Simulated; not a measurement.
# Pt3Se6, r2SCAN: a self-consistent calculation at fixed positions

Program: an electronic-structure code (development build), plane waves with its own PAW datasets. The cell is a slab in vacuum. It was generated, and needn't be a real material.

## Input

Lengths are in Å, energies in eV and positions fractional. Keys for the starting density, mixing and convergence are left out.

```yaml
crystal:
  lattice:
    - [3.574392, 0.0, 0.0]
    - [-1.691869, 6.370672, 0.0]
    - [0.0, 0.0, 24.27785185]
  atoms:
    - { symbol: Pt, position: [0.99199, 0.075398, 0.35011335] }
    - { symbol: Pt, position: [0.58605, 0.331617, 0.46122591] }
    - { symbol: Pt, position: [0.16229, 0.592823, 0.59645486] }
    - { symbol: Se, position: [0.349091, 0.994655, 0.41738945] }
    - { symbol: Se, position: [0.055257, 0.272458, 0.52957196] }
    - { symbol: Se, position: [0.721457, 0.556551, 0.64988665] }
    - { symbol: Se, position: [0.143165, 0.42171, 0.40468191] }
    - { symbol: Se, position: [0.705201, 0.693294, 0.51534559] }
    - { symbol: Se, position: [0.454647, 0.043223, 0.63230649] }
kpoints:
  mp_grid: { grid: [5, 3, 1], shift: [0.5, 0.0, 0.0] }
magnetization:
  spin_polarized: false
scf:
  occupations: { method: fermi_dirac }
  lower_state_search: "off"
hamiltonian:
  pseudopotentials: { kind: paw }
  xc: r2scan
efield:
  axis: 3
  dipole_correction: true
  amplitude: -0.061
basis:
  ecutwfc: 500
```

## Result

- Free energy: -70475.1242 eV per cell, -7830.5694 eV per atom (its zero depends on the PAW datasets)
- Energy extrapolated to zero smearing: -70475.0261 eV per cell
- Valence electrons: 150
- k-points at the start of the run: 8
- Spin: not polarised

Electrons near each atom are the smooth valence density's integral over a sphere (radii in Å: Pt 1.40, Se 1.40). The spheres may overlap, only waves up to 11 Å⁻¹ are summed, and the values aren't ionic charges.

| Atom | Electrons |
|---|---|
| Pt 1 | 16.98 |
| Pt 2 | 17.44 |
| Pt 3 | 17.43 |
| Se 4 | 15.25 |
| Se 5 | 15.07 |
| Se 6 | 15.69 |
| Se 7 | 15.33 |
| Se 8 | 14.87 |
| Se 9 | 14.57 |

Long-wave Fourier components of the smooth valence density, as its integral over the cell times exp(-iG·r), in electrons:

| h k l | d, Å | Re | Im |
|---|---|---|---|
| 0 0 1 | 24.278 | -121 | 3.68 |
| 0 0 2 | 12.139 | 53.2 | -2.63 |
| 0 0 3 | 8.093 | 9.82 | -3.88 |
| 0 1 0 | 6.371 | -11.7 | -18.3 |
| 0 1 1 | 6.162 | -3.97 | -2.47 |
| 0 1 -1 | 6.162 | 31.0 | 34.1 |
| 0 0 4 | 6.069 | -35.1 | 11.6 |
| 0 1 2 | 5.641 | 8.40 | 12.6 |
| 0 1 -2 | 5.641 | -41.6 | -32.7 |
| 0 1 3 | 5.006 | -3.57 | -7.14 |
| 0 1 -3 | 5.006 | 36.7 | 15.9 |
| 0 0 5 | 4.856 | 21.6 | -14.2 |
| 0 1 4 | 4.394 | -2.10 | -5.00 |
| 0 1 -4 | 4.394 | -20.1 | 2.12 |

This state isn't known to be the ground state.
